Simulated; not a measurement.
# TmPd3, PBE: a self-consistent calculation at fixed positions

Program: an electronic-structure code (development build), plane waves with its own PAW datasets. The cell matches entry 1522421 of the Crystallography Open Database, at 1.031 times its volume per atom.

## Input

Lengths are in Å, energies in eV and positions fractional. Keys for the starting density, mixing and convergence are left out.

```yaml
crystal:
  lattice:
    - [4.09601849, 0.0, 0.0]
    - [0.0, 4.09601849, 0.0]
    - [0.0, 0.0, 4.09601849]
  atoms:
    - { symbol: Tm, position: [0.0, 0.0, 0.0], spin: 2.0 }
    - { symbol: Pd, position: [0.0, 0.5, 0.5], spin: 1.0 }
    - { symbol: Pd, position: [0.5, 0.0, 0.5], spin: 1.0 }
    - { symbol: Pd, position: [0.5, 0.5, 0.0], spin: 1.0 }
kpoints:
  mp_grid: { grid: [5, 5, 5], shift: [0.0, 0.0, 0.0] }
magnetization:
  spin_polarized: true
scf:
  occupations: { method: cold, width: 0.0509 }
hamiltonian:
  pseudopotentials: { kind: paw }
  xc: pbe
basis:
  ecutwfc: 420
```

## Result

- Free energy: -33832.8717 eV per cell, -8458.2179 eV per atom (its zero depends on the PAW datasets)
- Energy extrapolated to zero smearing: -33832.8716 eV per cell
- Valence electrons: 77
- k-points at the start of the run: 63 (the crystal's symmetry wasn't imposed)
- Spin: collinear
- Total spin moment of the cell: about 1.9 μB

Electrons near each atom are the smooth valence density's integral over a sphere (radii in Å: Tm 1.40, Pd 1.40). The spheres may overlap, only waves up to 11 Å⁻¹ are summed, and the values aren't ionic charges. The spin moments are the program's own, from other spheres that don't overlap.

| Atom | Electrons | Spin moment, μB |
|---|---|---|
| Tm 1 | 20.98 | 1.65 |
| Pd 2 | 17.31 | 0.06 |
| Pd 3 | 17.31 | 0.07 |
| Pd 4 | 17.31 | 0.06 |

Long-wave Fourier components of the smooth valence density, as its integral over the cell times exp(-iG·r), in electrons:

| h k l | d, Å | Re | Im |
|---|---|---|---|
| 0 0 1 | 4.096 | 4.09 | 0.00 |
| 0 1 0 | 4.096 | 4.08 | 0.00 |
| 1 0 0 | 4.096 | 4.09 | 0.00 |
| 0 1 1 | 2.896 | 4.04 | 0.00 |
| 0 1 -1 | 2.896 | 4.04 | 0.00 |
| 1 0 1 | 2.896 | 4.03 | 0.00 |
| 1 0 -1 | 2.896 | 4.04 | 0.00 |
| 1 1 0 | 2.896 | 4.04 | 0.00 |
| 1 -1 0 | 2.896 | 4.04 | 0.00 |
| 1 1 1 | 2.365 | 41.0 | 0.00 |
| 1 1 -1 | 2.365 | 41.0 | 0.00 |
| 1 -1 1 | 2.365 | 41.0 | 0.00 |
| 1 -1 -1 | 2.365 | 41.0 | 0.00 |
| 0 0 2 | 2.048 | 34.8 | 0.00 |

This state isn't known to be the ground state. An open f shell has many self-consistent states, and a run often ends in a higher one.
